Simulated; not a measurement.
# ClLuO4Bi2, r2SCAN: a self-consistent calculation at fixed positions

Program: an electronic-structure code (development build), plane waves with its own PAW datasets. The cell is strained, with displaced atoms. It was generated, and needn't be a real material.

## Input

Lengths are in Å, energies in eV and positions fractional. Keys for the starting density, mixing and convergence are left out.

```yaml
crystal:
  lattice:
    - [3.728916, 0.069133, -0.001714]
    - [0.069133, 3.558631, 0.004946]
    - [-0.003971, 0.011458, 8.773215]
  atoms:
    - { symbol: Cl, position: [0.037066, 0.001258, 0.518003] }
    - { symbol: Lu, position: [0.907885, 0.995931, 0.998346] }
    - { symbol: O, position: [0.503378, 0.079005, 0.841046] }
    - { symbol: O, position: [0.065503, 0.495801, 0.833424] }
    - { symbol: O, position: [0.518751, 0.962726, 0.156817] }
    - { symbol: O, position: [0.008103, 0.471468, 0.155429] }
    - { symbol: Bi, position: [0.470878, 0.51227, 0.707959] }
    - { symbol: Bi, position: [0.544554, 0.467221, 0.314809] }
kpoints:
  mp_grid: { grid: [5, 5, 2], shift: [0.0, 0.5, 0.5] }
magnetization:
  spin_polarized: false
scf:
  occupations: { method: fermi_dirac }
  lower_state_search: "off"
hamiltonian:
  pseudopotentials: { kind: paw }
  xc: r2scan
basis:
  ecutwfc: 500
```

## Result

- Free energy: -42927.1628 eV per cell, -5365.8954 eV per atom (its zero depends on the PAW datasets)
- Energy extrapolated to zero smearing: -42927.1628 eV per cell
- Valence electrons: 86
- k-points at the start of the run: 25
- Spin: not polarised

Electrons near each atom are the smooth valence density's integral over a sphere (radii in Å: Cl 1.28, Lu 1.40, O 0.95, Bi 1.40). The spheres may overlap, only waves up to 11 Å⁻¹ are summed, and the values aren't ionic charges.

| Atom | Electrons |
|---|---|
| Cl 1 | 6.31 |
| Lu 2 | 23.27 |
| O 3 | 5.91 |
| O 4 | 5.89 |
| O 5 | 5.78 |
| O 6 | 5.72 |
| Bi 7 | 13.35 |
| Bi 8 | 12.69 |

Long-wave Fourier components of the smooth valence density, as its integral over the cell times exp(-iG·r), in electrons:

| h k l | d, Å | Re | Im |
|---|---|---|---|
| 0 0 1 | 8.773 | 20.9 | 1.88 |
| 0 0 2 | 4.387 | 0.00 | 1.13 |
| 1 0 0 | 3.727 | 1.66 | 8.80 |
| 0 1 0 | 3.557 | 4.39 | -2.92 |
| 1 0 -1 | 3.431 | 11.4 | 9.95 |
| 1 0 1 | 3.429 | 22.6 | 9.48 |
| 0 1 1 | 3.299 | 19.7 | -0.71 |
| 0 1 -1 | 3.293 | 19.8 | 0.35 |
| 0 0 3 | 2.924 | 8.58 | -2.18 |
| 1 0 -2 | 2.842 | 28.7 | 11.2 |
| 1 0 2 | 2.839 | 27.2 | 6.41 |
| 0 1 2 | 2.766 | 34.5 | -0.31 |
| 0 1 -2 | 2.759 | 27.2 | 3.65 |
| 1 1 0 | 2.623 | 13.7 | 11.1 |

This state isn't known to be the ground state.
